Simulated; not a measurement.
# O3PbTi, a composed functional: a self-consistent calculation at fixed positions

Program: an electronic-structure code (development build), plane waves with its own PAW datasets. The cell is strained, with displaced atoms. It was generated, and needn't be a real material.

## Input

Lengths are in Å, energies in eV and positions fractional. Keys for the starting density, mixing and convergence are left out.

```yaml
crystal:
  lattice:
    - [3.87643569, 0.02027022, -0.0131064]
    - [0.02027022, 3.92212457, -0.02185399]
    - [-0.01388159, -0.02314656, 4.05731954]
  atoms:
    - { symbol: O, position: [0.50520141, 0.99221601, 0.61839608] }
    - { symbol: O, position: [0.00220166, 0.50120135, 0.60686507] }
    - { symbol: O, position: [0.50016154, 0.5071764, 0.14815412] }
    - { symbol: Pb, position: [0.00020394, 0.01152056, 0.00602501] }
    - { symbol: Ti, position: [0.49746214, 0.51668235, 0.52032347], spin: 1.0 }
kpoints:
  mp_grid: { grid: [3, 3, 3], shift: [0, 0, 0] }
magnetization:
  spin_polarized: true
scf:
  occupations: { method: fermi_dirac }
hamiltonian:
  pseudopotentials: { kind: paw }
  xc:
    exchange: pbe
    correlation: pbe
    exx: { coeff: 0.264, omega: 0.266 }
basis:
  ecutwfc: 420
```

## Result

The hybrid ran on the mesh above. Its free energy and density were then corrected to a 5×5×5 mesh, by adding the change that a PBE run showed between the two meshes.

- Free energy: -16113.9191 eV per cell, -3222.7838 eV per atom (its zero depends on the PAW datasets)
- Valence electrons: 44
- k-points at the start of the run: 14
- Spin: collinear, with every site's spin moment under 0.01 μB

Electrons near each atom are the smooth valence density's integral over a sphere (radii in Å: O 0.95, Pb 1.40, Ti 1.40). The spheres may overlap, only waves up to 11 Å⁻¹ are summed, and the values aren't ionic charges.

| Atom | Electrons |
|---|---|
| O 1 | 5.76 |
| O 2 | 5.77 |
| O 3 | 6.03 |
| Pb 4 | 11.81 |
| Ti 5 | 13.15 |

Long-wave Fourier components of the smooth valence density, as the integral over the cell of the density times exp(-iG·r), in electrons:

| h k l | d, Å | Re | Im |
|---|---|---|---|
| 0 0 1 | 4.057 | -4.01 | 3.33 |
| 0 1 0 | 3.922 | -4.32 | 0.76 |
| 1 0 0 | 3.876 | -4.32 | -0.05 |
| 0 1 -1 | 2.836 | 11.5 | -3.86 |
| 1 0 -1 | 2.812 | 11.0 | -2.04 |
| 0 1 1 | 2.804 | 11.2 | 1.28 |
| 1 0 1 | 2.793 | 10.8 | 2.11 |
| 1 1 0 | 2.771 | 9.21 | -1.29 |
| 1 -1 0 | 2.743 | 9.11 | 1.87 |
| 1 1 -1 | 2.302 | 7.59 | 7.20 |
| 1 -1 1 | 2.276 | 7.21 | -7.56 |
| 1 1 1 | 2.275 | 7.29 | -7.13 |
| 1 -1 -1 | 2.269 | 7.52 | 6.65 |
| 0 0 2 | 2.029 | 9.06 | -10.7 |

This state isn't known to be the ground state. A hybrid can settle in a wrong state on a partly filled d or f shell, so these values are doubtful.
